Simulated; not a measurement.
# S6Ca2Pt2, a composed functional: a self-consistent calculation at fixed positions

Program: an electronic-structure code (development build), plane waves with its own PAW datasets. The cell is a known structure type with other elements put in, at an estimated volume. It was generated, and needn't be a real material.

## Input

Lengths are in Å, energies in eV and positions fractional. Keys for the starting density, mixing and convergence are left out.

```yaml
crystal:
  lattice:
    - [3.665872, 0.0, 0.0]
    - [1.832936, -5.817131, 0.0]
    - [0.0, 0.0, -8.622289]
  atoms:
    - { symbol: S, position: [0.916, 0.168, 0.75] }
    - { symbol: S, position: [0.084, 0.832, 0.25] }
    - { symbol: Ca, position: [0.2508, 0.4984, 0.75] }
    - { symbol: Ca, position: [0.7492, 0.5016, 0.25] }
    - { symbol: S, position: [0.6245, 0.751, 0.9553] }
    - { symbol: S, position: [0.3755, 0.249, 0.4553] }
    - { symbol: S, position: [0.3755, 0.249, 0.0447] }
    - { symbol: S, position: [0.6245, 0.751, 0.5447] }
    - { symbol: Pt, position: [0.0, 0.0, 0.0] }
    - { symbol: Pt, position: [0.0, 0.0, 0.5] }
kpoints:
  mp_grid: { grid: [5, 3, 2], shift: [0.5, 0.0, 0.0] }
magnetization:
  spin_polarized: false
scf:
  occupations: { method: fermi_dirac }
  lower_state_search: "off"
hamiltonian:
  pseudopotentials: { kind: paw }
  xc: { exchange: b88, correlation: lyp }
basis:
  ecutwfc: 420
```

## Result

- Free energy: -34191.3793 eV per cell, -3419.1379 eV per atom (its zero depends on the PAW datasets)
- Energy extrapolated to zero smearing: -34191.3698 eV per cell
- Valence electrons: 92
- k-points at the start of the run: 16
- Spin: not polarised

Electrons near each atom are the smooth valence density's integral over a sphere (radii in Å: S 1.32, Ca 1.40, Pt 1.40). The spheres may overlap, only waves up to 11 Å⁻¹ are summed, and the values aren't ionic charges.

| Atom | Electrons |
|---|---|
| S 1 | 5.55 |
| S 2 | 5.55 |
| Ca 3 | 8.56 |
| Ca 4 | 8.56 |
| S 5 | 5.50 |
| S 6 | 5.50 |
| S 7 | 5.50 |
| S 8 | 5.50 |
| Pt 9 | 17.29 |
| Pt 10 | 17.29 |

Long-wave Fourier components of the smooth valence density, as its integral over the cell times exp(-iG·r), in electrons:

| h k l | d, Å | Re | Im |
|---|---|---|---|
| 0 1 0 | 5.817 | 19.4 | 0.00 |
| 0 1 1 | 4.822 | 3.09 | 0.00 |
| 0 1 -1 | 4.822 | -3.09 | 0.00 |
| 0 0 2 | 4.311 | 18.5 | 0.00 |
| 1 0 0 | 3.496 | 20.4 | 0.00 |
| 1 1 0 | 3.496 | 20.4 | 0.00 |
| 0 1 2 | 3.464 | 33.5 | 0.00 |
| 0 1 -2 | 3.464 | 33.5 | 0.00 |
| 1 0 1 | 3.240 | 6.58 | 0.00 |
| 1 0 -1 | 3.240 | -6.58 | 0.00 |
| 1 1 1 | 3.240 | -6.58 | 0.00 |
| 1 1 -1 | 3.240 | 6.58 | 0.00 |
| 0 2 0 | 2.909 | 19.0 | 0.00 |
| 0 2 1 | 2.756 | 3.51 | 0.00 |

This state isn't known to be the ground state.
